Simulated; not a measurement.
# O8W2Mn2, a composed functional: a self-consistent calculation at fixed positions

Program: an electronic-structure code (development build), plane waves with its own PAW datasets. The cell is a slab in vacuum. It was generated, and needn't be a real material.

## Input

Lengths are in Å, energies in eV and positions fractional. Keys for the starting density, mixing and convergence are left out.

```yaml
crystal:
  lattice:
    - [6.960356, 0.0, 0.0]
    - [0.069748, 5.689857, 0.0]
    - [0.0, 0.0, 15.732597]
  atoms:
    - { symbol: O, position: [0.925594, 0.375326, 0.139738] }
    - { symbol: O, position: [0.313859, 0.364694, 0.186541] }
    - { symbol: O, position: [0.572558, 0.623629, 0.075317] }
    - { symbol: O, position: [0.179108, 0.635069, 0.031038] }
    - { symbol: O, position: [0.141214, 0.098563, 0.031449] }
    - { symbol: O, position: [0.606796, 0.104229, 0.068617] }
    - { symbol: O, position: [0.352438, 0.89456, 0.184869] }
    - { symbol: O, position: [0.877028, 0.885295, 0.141883] }
    - { symbol: W, position: [0.872255, 0.18637, 0.053669] }
    - { symbol: W, position: [0.616219, 0.815787, 0.165683] }
    - { symbol: Mn, position: [0.118522, 0.685411, 0.166716] }
    - { symbol: Mn, position: [0.369071, 0.311023, 0.053013] }
kpoints:
  mp_grid: { grid: [3, 3, 1], shift: [0.5, 0.0, 0.0] }
magnetization:
  spin_polarized: false
scf:
  occupations: { method: methfessel_paxton, width: 0.1452 }
  lower_state_search: "off"
hamiltonian:
  pseudopotentials: { kind: paw }
  xc:
    exchange: { pbe: { weight: 1.0, kappa: 0.522, mu: 0.1682 } }
    correlation: pbesol
basis:
  ecutwfc: 420
```

## Result

- Free energy: -32890.1778 eV per cell, -2740.8482 eV per atom (its zero depends on the PAW datasets)
- Energy extrapolated to zero smearing: -32890.1751 eV per cell
- Valence electrons: 106
- k-points at the start of the run: 5
- Spin: not polarised

Electrons near each atom are the smooth valence density's integral over a sphere (radii in Å: O 0.95, W 1.40, Mn 1.40). The spheres may overlap, only waves up to 11 Å⁻¹ are summed, and the values aren't ionic charges.

| Atom | Electrons |
|---|---|
| O 1 | 5.65 |
| O 2 | 5.32 |
| O 3 | 5.59 |
| O 4 | 5.31 |
| O 5 | 5.54 |
| O 6 | 5.68 |
| O 7 | 5.58 |
| O 8 | 5.70 |
| W 9 | 12.89 |
| W 10 | 12.87 |
| Mn 11 | 14.12 |
| Mn 12 | 14.15 |

Long-wave Fourier components of the smooth valence density, as its integral over the cell times exp(-iG·r), in electrons:

| h k l | d, Å | Re | Im |
|---|---|---|---|
| 0 0 1 | 15.733 | 75.5 | -61.4 |
| 0 0 2 | 7.866 | 15.2 | -72.5 |
| 1 0 0 | 6.960 | 0.14 | -10.0 |
| 1 0 1 | 6.365 | -4.55 | -5.56 |
| 1 0 -1 | 6.365 | 5.52 | -6.33 |
| 0 1 0 | 5.690 | 0.79 | 0.30 |
| 0 1 1 | 5.351 | 11.8 | -8.86 |
| 0 1 -1 | 5.351 | -10.4 | -8.61 |
| 0 0 3 | 5.244 | -19.6 | -38.4 |
| 1 0 2 | 5.213 | -2.02 | -0.27 |
| 1 0 -2 | 5.213 | 1.84 | 0.00 |
| 0 1 2 | 4.610 | 5.73 | -24.8 |
| 0 1 -2 | 4.610 | -4.49 | -24.6 |
| 1 1 0 | 4.432 | -1.48 | 14.2 |

This state isn't known to be the ground state.
